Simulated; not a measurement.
# OCH4, PBE: a self-consistent calculation at fixed positions

Program: an electronic-structure code (development build), plane waves with its own PAW datasets. The system is an isolated atom, molecule or cluster in a periodic box.

## Input

Lengths are in Å, energies in eV and positions fractional. Keys for the starting density, mixing and convergence are left out.

```yaml
crystal:
  lattice:
    - [8.95779, 0.0, 0.0]
    - [0.0, 9.964251, 0.0]
    - [0.0, 0.0, 9.155208]
  atoms:
    - { symbol: O, position: [0.404473159, 0.445985916, 0.395751349] }
    - { symbol: C, position: [0.479479369, 0.539083694, 0.489841104] }
    - { symbol: H, position: [0.46810356, 0.363618482, 0.400286024] }
    - { symbol: H, position: [0.449565176, 0.520108091, 0.604248651] }
    - { symbol: H, position: [0.440520825, 0.636381518, 0.465393624] }
    - { symbol: H, position: [0.595526841, 0.529445443, 0.479209891] }
kpoints:
  mp_grid: { grid: [1, 1, 1], shift: [0.0, 0.0, 0.0] }
magnetization:
  spin_polarized: false
scf:
  occupations: { method: fermi_dirac }
  lower_state_search: "off"
hamiltonian:
  pseudopotentials: { kind: paw }
  xc: pbe
basis:
  ecutwfc: 420
```

## Result

- Free energy: -881.7644 eV per cell, -146.9607 eV per atom (its zero depends on the PAW datasets)
- Energy extrapolated to zero smearing: -881.7644 eV per cell
- Valence electrons: 14
- k-points at the start of the run: 1
- Spin: not polarised

Electrons near each atom are the smooth valence density's integral over a sphere (radii in Å: O 0.95, C 1.06, H 0.66). The spheres may overlap, only waves up to 11 Å⁻¹ are summed, and the values aren't ionic charges.

| Atom | Electrons |
|---|---|
| O 1 | 5.91 |
| C 2 | 4.81 |
| H 3 | 0.98 |
| H 4 | 0.88 |
| H 5 | 0.93 |
| H 6 | 0.94 |

Long-wave Fourier components of the smooth valence density, as its integral over the cell times exp(-iG·r), in electrons:

| h k l | d, Å | Re | Im |
|---|---|---|---|
| 0 1 0 | 9.964 | -12.4 | -0.70 |
| 0 0 1 | 9.155 | -11.7 | -4.15 |
| 1 0 0 | 8.958 | -11.9 | -4.20 |
| 0 1 1 | 6.742 | 8.99 | 3.82 |
| 0 1 -1 | 6.742 | 11.7 | -3.39 |
| 1 1 0 | 6.662 | 9.58 | 4.08 |
| 1 -1 0 | 6.662 | 11.5 | 3.30 |
| 1 0 1 | 6.403 | 8.02 | 6.54 |
| 1 0 -1 | 6.403 | 12.0 | -0.08 |
| 1 1 1 | 5.387 | -5.29 | -4.98 |
| 1 1 -1 | 5.387 | -11.0 | -0.69 |
| 1 -1 1 | 5.387 | -8.90 | -6.38 |
| 1 -1 -1 | 5.387 | -10.2 | 0.76 |
| 0 2 0 | 4.982 | 8.62 | 1.30 |

This state isn't known to be the ground state.
